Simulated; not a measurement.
# Sm2Ge2Cd2S8, PBE: a self-consistent calculation at fixed positions

Program: an electronic-structure code (development build), plane waves with its own PAW datasets. The cell is a known structure type with other elements put in, then strained and with its atoms displaced. It was generated, and needn't be a real material.

## Input

Lengths are in Å, energies in eV and positions fractional. Keys for the starting density, mixing and convergence are left out.

```yaml
crystal:
  lattice:
    - [-10.116906, -0.127526, 0.068417]
    - [-0.084631, -5.045571, 3.188613]
    - [0.041773, 5.133954, 3.328461]
  atoms:
    - { symbol: Sm, position: [0.980803, 0.986328, 0.044118] }
    - { symbol: Sm, position: [0.479664, 0.043339, 0.031455] }
    - { symbol: Ge, position: [0.748521, 0.701944, 0.24406] }
    - { symbol: Ge, position: [0.259, 0.311735, 0.718599] }
    - { symbol: Cd, position: [0.763943, 0.382465, 0.686982] }
    - { symbol: Cd, position: [0.235975, 0.729314, 0.38293] }
    - { symbol: S, position: [0.943706, 0.526235, 0.06555] }
    - { symbol: S, position: [0.080046, 0.054638, 0.559481] }
    - { symbol: S, position: [0.574643, 0.513404, 0.07557] }
    - { symbol: S, position: [0.419582, 0.116861, 0.59457] }
    - { symbol: S, position: [0.775615, 0.084153, 0.288236] }
    - { symbol: S, position: [0.252494, 0.279327, 0.081574] }
    - { symbol: S, position: [0.762496, 0.75064, 0.673941] }
    - { symbol: S, position: [0.247472, 0.719492, 0.822063] }
kpoints:
  mp_grid: { grid: [2, 4, 3], shift: [0.5, 0.5, 0.0] }
magnetization:
  spin_polarized: false
scf:
  occupations: { method: fermi_dirac }
  lower_state_search: "off"
hamiltonian:
  pseudopotentials: { kind: paw }
  xc: pbe
basis:
  ecutwfc: 420
```

## Result

- Free energy: -48804.9640 eV per cell, -3486.0689 eV per atom (its zero depends on the PAW datasets)
- Energy extrapolated to zero smearing: -48804.0874 eV per cell
- Valence electrons: 148
- k-points at the start of the run: 12
- Spin: not polarised

Electrons near each atom are the smooth valence density's integral over a sphere (radii in Å: Sm 1.40, Ge 1.40, Cd 1.40, S 1.32). The spheres may overlap, only waves up to 11 Å⁻¹ are summed, and the values aren't ionic charges.

| Atom | Electrons |
|---|---|
| Sm 1 | 13.71 |
| Sm 2 | 13.67 |
| Ge 3 | 13.32 |
| Ge 4 | 13.63 |
| Cd 5 | 18.92 |
| Cd 6 | 18.76 |
| S 7 | 5.34 |
| S 8 | 5.37 |
| S 9 | 5.41 |
| S 10 | 5.66 |
| S 11 | 5.60 |
| S 12 | 5.44 |
| S 13 | 5.42 |
| S 14 | 5.35 |

Long-wave Fourier components of the smooth valence density, as its integral over the cell times exp(-iG·r), in electrons:

| h k l | d, Å | Re | Im |
|---|---|---|---|
| 1 0 0 | 10.114 | 4.14 | -1.10 |
| 0 0 1 | 5.556 | 6.48 | 0.05 |
| 0 1 0 | 5.419 | 2.55 | 2.38 |
| 0 1 -1 | 5.087 | -20.2 | 7.22 |
| 2 0 0 | 5.057 | -40.2 | 8.69 |
| 1 0 -1 | 4.874 | -4.50 | 8.70 |
| 1 0 1 | 4.866 | 0.02 | 4.60 |
| 1 1 0 | 4.827 | 1.15 | -3.93 |
| 1 -1 0 | 4.728 | 0.23 | -17.9 |
| 1 1 -1 | 4.591 | -23.7 | 8.65 |
| 1 -1 1 | 4.499 | 21.1 | -2.07 |
| 2 1 0 | 3.744 | 44.1 | -6.09 |
| 2 0 -1 | 3.744 | 41.5 | 15.0 |
| 2 0 1 | 3.736 | 32.2 | -4.73 |

This state isn't known to be the ground state.
